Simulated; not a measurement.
# ICd3, a composed functional: a self-consistent calculation at fixed positions

Program: an electronic-structure code (development build), plane waves with its own PAW datasets. The system is an isolated atom, molecule or cluster in a periodic box.

## Input

Lengths are in Å, energies in eV and positions fractional. Keys for the starting density, mixing and convergence are left out.

```yaml
crystal:
  lattice:
    - [15.567654, 0.0, 0.0]
    - [0.0, 14.047175, 0.0]
    - [0.0, 0.0, 15.148943]
  atoms:
    - { symbol: I, position: [0.465537822, 0.588291766, 0.567895254] }
    - { symbol: Cd, position: [0.465638006, 0.524945745, 0.381765087] }
    - { symbol: Cd, position: [0.37149705, 0.411708234, 0.618234913] }
    - { symbol: Cd, position: [0.62850295, 0.484257647, 0.595851756] }
kpoints:
  mp_grid: { grid: [1, 1, 1], shift: [0, 0, 0] }
magnetization:
  spin_polarized: false
scf:
  occupations: { method: fermi_dirac }
hamiltonian:
  pseudopotentials: { kind: paw }
  xc:
    exchange: pbe
    correlation: pbe
    exx: { coeff: 0.155, omega: 0.156 }
basis:
  ecutwfc: 420
```

## Result

- Free energy: -32283.1467 eV per cell, -8070.7867 eV per atom (its zero depends on the PAW datasets)
- Valence electrons: 77
- k-points at the start of the run: 1
- Spin: not polarised

Electrons near each atom are the smooth valence density's integral over a sphere (radii in Å: I 1.40, Cd 1.40). The spheres may overlap, only waves up to 11 Å⁻¹ are summed, and the values aren't ionic charges.

| Atom | Electrons |
|---|---|
| I 1 | 15.10 |
| Cd 2 | 18.59 |
| Cd 3 | 18.59 |
| Cd 4 | 18.59 |

Long-wave Fourier components of the smooth valence density, as its integral over the cell times exp(-iG·r), in electrons:

| h k l | d, Å | Re | Im |
|---|---|---|---|
| 1 0 0 | 15.568 | -62.5 | -7.79 |
| 0 0 1 | 15.149 | -60.1 | 18.0 |
| 0 1 0 | 14.047 | -69.4 | -0.47 |
| 1 0 1 | 10.857 | 49.2 | -5.38 |
| 1 0 -1 | 10.857 | 48.9 | 15.4 |
| 1 1 0 | 10.429 | 53.0 | 2.02 |
| 1 -1 0 | 10.429 | 59.9 | 7.96 |
| 0 1 1 | 10.300 | 60.6 | -15.6 |
| 0 1 -1 | 10.300 | 47.8 | 13.7 |
| 1 1 1 | 8.590 | -44.6 | 4.68 |
| 1 1 -1 | 8.590 | -39.5 | -3.64 |
| 1 -1 1 | 8.590 | -40.9 | 5.37 |
| 1 -1 -1 | 8.590 | -51.5 | -18.0 |
| 2 0 0 | 7.784 | 29.4 | 14.4 |

This state isn't known to be the ground state.
